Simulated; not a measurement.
# Mo2O2Br2, a composed functional: a self-consistent calculation at fixed positions

Program: an electronic-structure code (development build), plane waves with its own PAW datasets. The cell is a known structure type with other elements put in, at an estimated volume. It was generated, and needn't be a real material.

## Input

Lengths are in Å, energies in eV and positions fractional. Keys for the starting density, mixing and convergence are left out.

```yaml
crystal:
  lattice:
    - [3.930015, 0.0, 0.0]
    - [0.0, 3.288069, 0.0]
    - [0.0, 0.0, 8.505029]
  atoms:
    - { symbol: Mo, position: [0.25, 0.25, 0.102] }
    - { symbol: Mo, position: [0.75, 0.75, 0.898] }
    - { symbol: O, position: [0.25, 0.75, 0.965] }
    - { symbol: O, position: [0.75, 0.25, 0.035] }
    - { symbol: Br, position: [0.25, 0.75, 0.32] }
    - { symbol: Br, position: [0.75, 0.25, 0.68] }
kpoints:
  mp_grid: { grid: [5, 6, 2], shift: [0.5, 0.5, 0.0] }
magnetization:
  spin_polarized: false
scf:
  occupations: { method: fermi_dirac }
  lower_state_search: "off"
hamiltonian:
  pseudopotentials: { kind: paw }
  xc:
    exchange: { pbe: { weight: 1.0, kappa: 0.579, mu: 0.2702 } }
    correlation: lda
basis:
  ecutwfc: 420
```

## Result

- Free energy: -16896.2771 eV per cell, -2816.0462 eV per atom (its zero depends on the PAW datasets)
- Energy extrapolated to zero smearing: -16896.1551 eV per cell
- Valence electrons: 54
- k-points at the start of the run: 18
- Spin: not polarised

Electrons near each atom are the smooth valence density's integral over a sphere (radii in Å: Mo 1.40, O 0.95, Br 1.40). The spheres may overlap, only waves up to 11 Å⁻¹ are summed, and the values aren't ionic charges.

| Atom | Electrons |
|---|---|
| Mo 1 | 13.14 |
| Mo 2 | 13.14 |
| O 3 | 5.92 |
| O 4 | 5.92 |
| Br 5 | 6.28 |
| Br 6 | 6.28 |

Long-wave Fourier components of the smooth valence density, as its integral over the cell times exp(-iG·r), in electrons:

| h k l | d, Å | Re | Im |
|---|---|---|---|
| 0 0 1 | 8.505 | 26.4 | 0.00 |
| 0 0 2 | 4.253 | 9.31 | 0.00 |
| 1 0 1 | 3.568 | -15.4 | 0.00 |
| 1 0 -1 | 3.568 | 15.4 | 0.00 |
| 0 1 1 | 3.067 | -5.98 | 0.00 |
| 0 1 -1 | 3.067 | 5.98 | 0.00 |
| 1 0 2 | 2.886 | -6.49 | 0.00 |
| 1 0 -2 | 2.886 | 6.49 | 0.00 |
| 0 0 3 | 2.835 | 6.81 | 0.00 |
| 0 1 2 | 2.601 | -19.3 | 0.00 |
| 0 1 -2 | 2.601 | 19.3 | 0.00 |
| 1 1 0 | 2.522 | -0.92 | 0.00 |
| 1 -1 0 | 2.522 | 0.92 | 0.00 |
| 1 1 1 | 2.418 | -3.64 | 0.00 |

This state isn't known to be the ground state.
